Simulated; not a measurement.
# Pt2C2O6, r2SCAN: a self-consistent calculation at fixed positions

Program: an electronic-structure code (development build), plane waves with its own PAW datasets. The cell is a known structure type with other elements put in, then strained and with its atoms displaced. It was generated, and needn't be a real material.

## Input

Lengths are in Å, energies in eV and positions fractional. Keys for the starting density, mixing and convergence are left out.

```yaml
crystal:
  lattice:
    - [2.320353, 4.093743, 0.003634]
    - [-2.343113, 4.106884, 0.022974]
    - [-2.356172, 1.389737, 5.045158]
  atoms:
    - { symbol: Pt, position: [0.978577, 0.028624, 0.975557] }
    - { symbol: Pt, position: [0.521554, 0.006477, 0.503956] }
    - { symbol: C, position: [0.238271, 0.535683, 0.725461] }
    - { symbol: C, position: [0.723112, 0.501618, 0.245571] }
    - { symbol: O, position: [0.504451, 0.250376, 0.738932] }
    - { symbol: O, position: [0.23958, 0.775928, 0.779775] }
    - { symbol: O, position: [0.965592, 0.51887, 0.730308] }
    - { symbol: O, position: [0.484241, 0.783989, 0.219138] }
    - { symbol: O, position: [0.776725, 0.207602, 0.284861] }
    - { symbol: O, position: [0.049502, 0.488837, 0.257981] }
kpoints:
  mp_grid: { grid: [5, 5, 4], shift: [0.5, 0.5, 0.0] }
magnetization:
  spin_polarized: false
scf:
  occupations: { method: fermi_dirac, width: 0.1489 }
  lower_state_search: "off"
hamiltonian:
  pseudopotentials: { kind: paw }
  xc: r2scan
basis:
  ecutwfc: 500
```

## Result

- Free energy: -28976.3057 eV per cell, -2897.6306 eV per atom (its zero depends on the PAW datasets)
- Energy extrapolated to zero smearing: -28976.1182 eV per cell
- Valence electrons: 80
- k-points at the start of the run: 51
- Spin: not polarised

Electrons near each atom are the smooth valence density's integral over a sphere (radii in Å: Pt 1.40, C 1.06, O 0.95). The spheres may overlap, only waves up to 11 Å⁻¹ are summed, and the values aren't ionic charges.

| Atom | Electrons |
|---|---|
| Pt 1 | 17.13 |
| Pt 2 | 17.20 |
| C 3 | 5.89 |
| C 4 | 6.29 |
| O 5 | 6.07 |
| O 6 | 6.02 |
| O 7 | 6.00 |
| O 8 | 6.15 |
| O 9 | 6.17 |
| O 10 | 5.76 |

Long-wave Fourier components of the smooth valence density, as its integral over the cell times exp(-iG·r), in electrons:

| h k l | d, Å | Re | Im |
|---|---|---|---|
| 0 0 1 | 5.031 | -0.99 | 2.61 |
| 1 1 0 | 3.950 | 0.61 | 2.46 |
| 0 1 1 | 3.934 | 0.06 | 2.27 |
| 1 0 0 | 3.902 | 0.63 | 2.61 |
| 1 1 1 | 3.613 | 13.4 | -2.35 |
| 1 0 -1 | 3.570 | 12.2 | -3.30 |
| 0 1 0 | 3.562 | 13.3 | -1.91 |
| 0 1 2 | 2.779 | 30.7 | 1.56 |
| 1 1 -1 | 2.768 | 29.9 | -5.60 |
| 1 0 1 | 2.753 | 27.1 | -0.21 |
| 0 0 2 | 2.515 | -7.72 | 2.19 |
| 1 1 2 | 2.438 | -0.60 | 7.14 |
| 1 0 -2 | 2.424 | -0.15 | -1.84 |
| 0 1 -1 | 2.411 | 1.15 | 0.72 |

This state isn't known to be the ground state.
